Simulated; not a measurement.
# Br4Be2, RPBE with spin-orbit coupling: a self-consistent calculation at fixed positions

Program: an electronic-structure code (development build), plane waves with its own PAW datasets. The cell is strained, with displaced atoms. It was generated, and needn't be a real material.

## Input

Lengths are in Å, energies in eV and positions fractional. Keys for the starting density, mixing and convergence are left out.

```yaml
crystal:
  lattice:
    - [-0.016407, -0.011815, 5.444244]
    - [5.520526, -0.020207, -0.016484]
    - [2.749589, 5.114764, -2.741453]
  atoms:
    - { symbol: Br, position: [0.1201, 0.11056, 0.22055] }
    - { symbol: Br, position: [0.873437, 0.885178, 0.769391] }
    - { symbol: Br, position: [0.392465, 0.323841, 0.787784] }
    - { symbol: Br, position: [0.61745, 0.658666, 0.227255] }
    - { symbol: Be, position: [0.252517, 0.015378, 0.007981] }
    - { symbol: Be, position: [0.751431, 0.009925, 0.980707] }
kpoints:
  mp_grid: { grid: [4, 4, 4], shift: [0.0, 0.5, 0.0] }
magnetization:
  noncollinear: true
  spin_orbit: true
scf:
  occupations: { method: fermi_dirac }
hamiltonian:
  pseudopotentials: { kind: paw_fr }
  xc: rpbe
basis:
  ecutwfc: 420
```

## Result

- Free energy: -11352.4448 eV per cell, -1892.0741 eV per atom (its zero depends on the PAW datasets)
- Energy extrapolated to zero smearing: -11352.4448 eV per cell
- Valence electrons: 32
- k-points at the start of the run: 32
- Spin: spinor wavefunctions, with every site's spin moment under 0.01 μB

Electrons near each atom are the smooth valence density's integral over a sphere (radii in Å: Br 1.40, Be 1.31). The spheres may overlap, only waves up to 11 Å⁻¹ are summed, and the values aren't ionic charges.

| Atom | Electrons |
|---|---|
| Br 1 | 6.25 |
| Br 2 | 6.20 |
| Br 3 | 6.25 |
| Br 4 | 6.17 |
| Be 5 | 2.39 |
| Be 6 | 2.37 |

Long-wave Fourier components of the smooth valence density, as its integral over the cell times exp(-iG·r), in electrons:

| h k l | d, Å | Re | Im |
|---|---|---|---|
| 0 0 1 | 5.119 | 6.00 | 0.01 |
| 0 1 0 | 4.874 | 4.94 | -0.30 |
| 0 1 1 | 4.844 | 4.62 | -0.23 |
| 1 0 -1 | 4.816 | 0.36 | -0.26 |
| 1 0 0 | 4.798 | -0.48 | 0.41 |
| 1 -1 -1 | 3.888 | 0.72 | 0.01 |
| 1 1 0 | 3.865 | -0.86 | -0.01 |
| 1 -1 0 | 3.099 | 11.8 | -0.45 |
| 1 1 -1 | 3.097 | 11.7 | 0.41 |
| 1 -1 -2 | 3.093 | -11.5 | 0.27 |
| 1 1 1 | 3.072 | -11.9 | -0.24 |
| 0 1 -1 | 2.912 | -0.20 | -0.76 |
| 1 0 -2 | 2.897 | 0.17 | 0.28 |
| 0 1 2 | 2.893 | -0.01 | -0.58 |

This state isn't known to be the ground state.
